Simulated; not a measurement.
# Mn2, PBE: a self-consistent calculation at fixed positions

Program: an electronic-structure code (development build), plane waves with its own PAW datasets. The cell is a known structure type with other elements put in, at an estimated volume. It was generated, and needn't be a real material.

## Input

Lengths are in Å, energies in eV and positions fractional. Keys for the starting density, mixing and convergence are left out.

```yaml
crystal:
  lattice:
    - [3.83953687, 1.91976843, 1.91976843]
    - [1.91976843, 3.83953687, 1.91976843]
    - [1.91976843, 1.91976843, 3.83953687]
  atoms:
    - { symbol: Mn, position: [0.0, 0.0, 0.0], spin: 2.51, spin_axis: [0.0, 0.0, 1.0] }
    - { symbol: Mn, position: [0.5, 0.5, 0.5], spin: 2.51, spin_axis: [0.51232, 0.0, -0.85879] }
kpoints:
  mp_grid: { grid: [8, 8, 8], shift: [0.5, 0.5, 0.5] }
magnetization:
  noncollinear: true
  spin_orbit: false
scf:
  occupations: { method: fermi_dirac }
hamiltonian:
  pseudopotentials: { kind: paw }
  xc: pbe
basis:
  ecutwfc: 420
```

## Result

The moments were held by a constraint that the input above leaves out: spin_locking {"lock_directions": true}.

- Free energy: -7796.9966 eV per cell, -3898.4983 eV per atom (its zero depends on the PAW datasets)
- Energy extrapolated to zero smearing: -7796.9443 eV per cell
- Valence electrons: 30
- k-points at the start of the run: 60
- Spin: spinor wavefunctions
- Total spin moment of the cell: about (1.5, 0.0, 0.4) μB

Electrons near each atom are the smooth valence density's integral over a sphere (radii in Å: Mn 1.40). The spheres may overlap, only waves up to 11 Å⁻¹ are summed, and the values aren't ionic charges. The spin moments are the program's own, under a smooth weight round each atom that overlaps its neighbours', so an atom can show some of a neighbour's spin and they needn't add up to the total.

| Atom | Electrons | Spin moment (x, y, z), μB |
|---|---|---|
| Mn 1 | 14.44 | 0.01, 0.00, 2.68 |
| Mn 2 | 14.44 | 1.38, 0.00, -2.30 |

Long-wave Fourier components of the smooth valence density, as its integral over the cell times exp(-iG·r), in electrons:

| h k l | d, Å | Re | Im |
|---|---|---|---|
| 0 1 1 | 2.217 | 16.5 | 0.00 |
| 1 0 1 | 2.217 | 16.5 | 0.00 |
| 1 1 0 | 2.217 | 16.5 | 0.00 |
| 2 2 2 | 2.217 | 16.5 | 0.00 |
| 2 1 1 | 1.920 | 14.3 | 0.00 |
| 1 1 2 | 1.920 | 14.3 | 0.00 |
| 1 2 1 | 1.920 | 14.3 | 0.00 |
| 0 1 -1 | 1.357 | 8.82 | 0.00 |
| 1 0 -1 | 1.357 | 8.82 | 0.00 |
| 1 -1 0 | 1.357 | 8.82 | 0.00 |
| 3 2 3 | 1.357 | 8.89 | 0.00 |
| 2 3 3 | 1.357 | 8.89 | 0.00 |
| 3 3 2 | 1.357 | 8.89 | 0.00 |
| 2 0 0 | 1.158 | 6.19 | 0.00 |
